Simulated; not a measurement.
# As6V8, PBE: a self-consistent calculation at fixed positions

Program: an electronic-structure code (development build), plane waves with its own PAW datasets. The cell is disordered. It was generated, and needn't be a real material.

## Input

Lengths are in Å, energies in eV and positions fractional. Keys for the starting density, mixing and convergence are left out.

```yaml
crystal:
  lattice:
    - [5.465319, -0.747653, -0.678952]
    - [-0.301871, 5.744401, -0.429765]
    - [0.852714, -0.170328, 7.182349]
  atoms:
    - { symbol: As, position: [0.372457, 0.170434, 0.514897] }
    - { symbol: As, position: [0.696397, 0.990133, 0.441159] }
    - { symbol: V, position: [0.016842, 0.801986, 0.57681] }
    - { symbol: As, position: [0.274568, 0.905426, 0.258681] }
    - { symbol: As, position: [0.588467, 0.147444, 0.124527] }
    - { symbol: V, position: [0.011615, 0.108061, 0.073438] }
    - { symbol: V, position: [0.453692, 0.474348, 0.292941] }
    - { symbol: V, position: [0.65162, 0.735335, 0.039084] }
    - { symbol: V, position: [0.164577, 0.559154, 0.022675] }
    - { symbol: V, position: [0.342107, 0.95104, 0.860863] }
    - { symbol: As, position: [0.135982, 0.245866, 0.753617] }
    - { symbol: As, position: [0.921306, 0.481299, 0.311233] }
    - { symbol: V, position: [0.45762, 0.631321, 0.632185] }
    - { symbol: V, position: [0.792132, 0.437769, 0.774126] }
kpoints:
  mp_grid: { grid: [4, 3, 3], shift: [0.0, 0.0, 0.0] }
magnetization:
  spin_polarized: false
scf:
  occupations: { method: fermi_dirac }
  lower_state_search: "off"
hamiltonian:
  pseudopotentials: { kind: paw }
  xc: pbe
basis:
  ecutwfc: 420
```

## Result

- Free energy: -52427.5693 eV per cell, -3744.8264 eV per atom (its zero depends on the PAW datasets)
- Energy extrapolated to zero smearing: -52427.2721 eV per cell
- Valence electrons: 194
- k-points at the start of the run: 19
- Spin: not polarised

Electrons near each atom are the smooth valence density's integral over a sphere (radii in Å: As 1.40, V 1.40). The spheres may overlap, only waves up to 11 Å⁻¹ are summed, and the values aren't ionic charges.

| Atom | Electrons |
|---|---|
| As 1 | 14.79 |
| As 2 | 14.30 |
| V 3 | 12.18 |
| As 4 | 14.63 |
| As 5 | 14.70 |
| V 6 | 12.33 |
| V 7 | 12.42 |
| V 8 | 12.19 |
| V 9 | 12.38 |
| V 10 | 12.45 |
| As 11 | 14.66 |
| As 12 | 14.20 |
| V 13 | 12.19 |
| V 14 | 12.10 |

Long-wave Fourier components of the smooth valence density, as its integral over the cell times exp(-iG·r), in electrons:

| h k l | d, Å | Re | Im |
|---|---|---|---|
| 0 0 1 | 7.194 | -0.71 | -12.3 |
| 0 1 0 | 5.646 | 7.80 | -3.98 |
| 1 0 0 | 5.470 | -9.55 | -13.9 |
| 0 1 -1 | 4.689 | -3.63 | 4.10 |
| 1 0 -1 | 4.399 | -2.15 | -10.3 |
| 1 -1 0 | 4.332 | -8.89 | -6.75 |
| 1 0 1 | 4.311 | 15.6 | 8.25 |
| 0 1 1 | 4.230 | 0.00 | -6.19 |
| 1 -1 1 | 3.821 | -10.5 | 27.1 |
| 1 1 0 | 3.620 | -11.5 | -13.8 |
| 1 -1 -1 | 3.609 | -7.10 | -1.97 |
| 0 0 2 | 3.597 | -2.12 | -10.9 |
| 1 1 -1 | 3.345 | -16.7 | -10.8 |
| 0 1 -2 | 3.190 | 19.5 | 16.5 |

This state isn't known to be the ground state.
